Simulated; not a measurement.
# PtCoF6Cl, a composed functional +U: a self-consistent calculation at fixed positions

Program: an electronic-structure code (development build), plane waves with its own PAW datasets. The cell is a crystal's, with a point defect. It was generated, and needn't be a real material.

## Input

Lengths are in Å, energies in eV and positions fractional. Keys for the starting density, mixing and convergence are left out.

```yaml
crystal:
  lattice:
    - [5.518521, -0.024263, -0.071137]
    - [-2.780273, 4.968112, 0.070773]
    - [-0.051485, -3.266557, 5.167751]
  atoms:
    - { symbol: Pt, position: [0.977098, 0.961436, 0.980282] }
    - { symbol: Co, position: [0.491078, 0.975475, 0.481227] }
    - { symbol: F, position: [0.206706, 0.885593, 0.75692] }
    - { symbol: F, position: [0.902027, 0.098217, 0.750617] }
    - { symbol: F, position: [0.680755, 0.561925, 0.756042] }
    - { symbol: F, position: [0.758465, 0.119216, 0.243318] }
    - { symbol: F, position: [0.155102, 0.911533, 0.254971] }
    - { symbol: F, position: [0.324024, 0.447544, 0.226846] }
    - { symbol: Cl, position: [0.323888, 0.621236, 0.93517] }
kpoints:
  mp_grid: { grid: [4, 4, 4], shift: [0.5, 0.0, 0.0] }
magnetization:
  spin_polarized: false
scf:
  occupations: { method: fermi_dirac }
  lower_state_search: "off"
hamiltonian:
  pseudopotentials: { kind: paw }
  xc:
    exchange: { pbe: { weight: 1.0, kappa: 0.737, mu: 0.2196 } }
    correlation: pbesol
  hubbard:
    projectors: all-electron-ortho-atomic
    sites: [{ species: Co, l: d, u: 4.54, j: 0.49 }]
basis:
  ecutwfc: 420
```

## Result

- Free energy: -23591.8041 eV per cell, -2621.3116 eV per atom (its zero depends on the PAW datasets)
- Energy extrapolated to zero smearing: -23591.6261 eV per cell
- Valence electrons: 84
- k-points at the start of the run: 32
- Spin: not polarised

Electrons near each atom are the smooth valence density's integral over a sphere (radii in Å: Pt 1.40, Co 1.39, F 0.96, Cl 1.28). The spheres may overlap, only waves up to 11 Å⁻¹ are summed, and the values aren't ionic charges.

| Atom | Electrons |
|---|---|
| Pt 1 | 17.29 |
| Co 2 | 15.70 |
| F 3 | 6.67 |
| F 4 | 6.61 |
| F 5 | 6.78 |
| F 6 | 6.60 |
| F 7 | 6.64 |
| F 8 | 6.61 |
| Cl 9 | 5.99 |

Eigenvalues of the Hubbard occupation matrices (for one spin):

- Co 2 3d: 0.25 0.48 1.00 1.00 1.00

Long-wave Fourier components of the smooth valence density, as its integral over the cell times exp(-iG·r), in electrons:

| h k l | d, Å | Re | Im |
|---|---|---|---|
| 0 0 1 | 5.190 | 6.30 | 2.14 |
| 0 1 -1 | 4.703 | 2.51 | 5.61 |
| 1 -1 0 | 4.659 | 2.72 | 3.91 |
| 1 0 0 | 4.570 | 2.29 | -4.72 |
| 0 1 0 | 4.207 | 31.1 | 8.58 |
| 1 0 -1 | 4.116 | 30.4 | -7.11 |
| 1 -1 1 | 4.056 | 31.0 | 8.04 |
| 1 -1 -1 | 3.077 | 17.6 | -3.91 |
| 0 1 -2 | 3.040 | 17.4 | 0.92 |
| 1 0 1 | 3.002 | 15.0 | 3.88 |
| 1 -2 1 | 2.845 | 12.8 | -2.93 |
| 1 1 -1 | 2.824 | 10.4 | 3.57 |
| 2 -1 0 | 2.759 | 13.0 | -0.89 |
| 0 1 1 | 2.653 | -10.4 | 0.96 |

This state isn't known to be the ground state.
